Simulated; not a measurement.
# In2S6Zn3, a composed functional: a self-consistent calculation at fixed positions

Program: an electronic-structure code (development build), plane waves with its own PAW datasets. The cell is a crystal's, with a point defect. It was generated, and needn't be a real material.

## Input

Lengths are in Å, energies in eV and positions fractional. Keys for the starting density, mixing and convergence are left out.

```yaml
crystal:
  lattice:
    - [3.896513, -0.131433, -0.188023]
    - [-2.062081, 3.456111, 0.12078]
    - [-0.918253, 0.150953, 18.536831]
  atoms:
    - { symbol: In, position: [0.043276, 0.048377, 0.347854] }
    - { symbol: S, position: [0.322403, 0.679503, 0.049815] }
    - { symbol: In, position: [0.697258, 0.33478, 0.422356] }
    - { symbol: S, position: [0.353813, 0.661622, 0.191191] }
    - { symbol: Zn, position: [0.043037, 0.00912, 0.79724] }
    - { symbol: S, position: [0.963727, 0.957485, 0.999596] }
    - { symbol: Zn, position: [0.373812, 0.666234, 0.622191] }
    - { symbol: S, position: [0.004839, 0.033692, 0.66616] }
    - { symbol: S, position: [0.386078, 0.679688, 0.838047] }
    - { symbol: S, position: [0.309999, 0.627805, 0.489471] }
    - { symbol: Zn, position: [0.016893, 0.015266, 0.224757] }
kpoints:
  mp_grid: { grid: [6, 5, 1], shift: [0.0, 0.0, 0.5] }
magnetization:
  spin_polarized: false
scf:
  occupations: { method: gaussian, width: 0.0916 }
  lower_state_search: "off"
hamiltonian:
  pseudopotentials: { kind: paw }
  xc:
    exchange: { pbe: { weight: 1.0, kappa: 0.516, mu: 0.252 } }
    correlation: { pbe: { weight: 1.0, beta: 0.0636 } }
basis:
  ecutwfc: 420
```

## Result

- Free energy: -26635.4297 eV per cell, -2421.4027 eV per atom (its zero depends on the PAW datasets)
- Energy extrapolated to zero smearing: -26635.4221 eV per cell
- Valence electrons: 98
- k-points at the start of the run: 16
- Spin: not polarised

Electrons near each atom are the smooth valence density's integral over a sphere (radii in Å: In 1.40, S 1.32, Zn 1.40). The spheres may overlap, only waves up to 11 Å⁻¹ are summed, and the values aren't ionic charges.

| Atom | Electrons |
|---|---|
| In 1 | 11.82 |
| S 2 | 5.07 |
| In 3 | 11.85 |
| S 4 | 5.34 |
| Zn 5 | 11.30 |
| S 6 | 5.03 |
| Zn 7 | 11.39 |
| S 8 | 5.42 |
| S 9 | 5.27 |
| S 10 | 5.43 |
| Zn 11 | 11.66 |

Long-wave Fourier components of the smooth valence density, as its integral over the cell times exp(-iG·r), in electrons:

| h k l | d, Å | Re | Im |
|---|---|---|---|
| 0 0 1 | 18.470 | -14.0 | -6.06 |
| 0 0 2 | 9.235 | -11.2 | 6.88 |
| 0 0 3 | 6.157 | 1.93 | -5.33 |
| 0 0 4 | 4.617 | -4.53 | 0.50 |
| 0 0 5 | 3.694 | 32.0 | -18.4 |
| 1 -1 0 | 3.464 | 19.5 | 12.6 |
| 1 -1 -1 | 3.463 | 12.3 | 3.10 |
| 0 1 0 | 3.385 | 16.6 | 7.36 |
| 1 -1 1 | 3.349 | -0.78 | -2.53 |
| 1 -1 -2 | 3.346 | -36.8 | -6.87 |
| 0 1 1 | 3.336 | -2.17 | 1.44 |
| 0 1 -1 | 3.322 | 16.7 | 9.99 |
| 1 0 0 | 3.272 | 15.6 | -13.2 |
| 1 0 -1 | 3.265 | -0.59 | 4.43 |

This state isn't known to be the ground state.
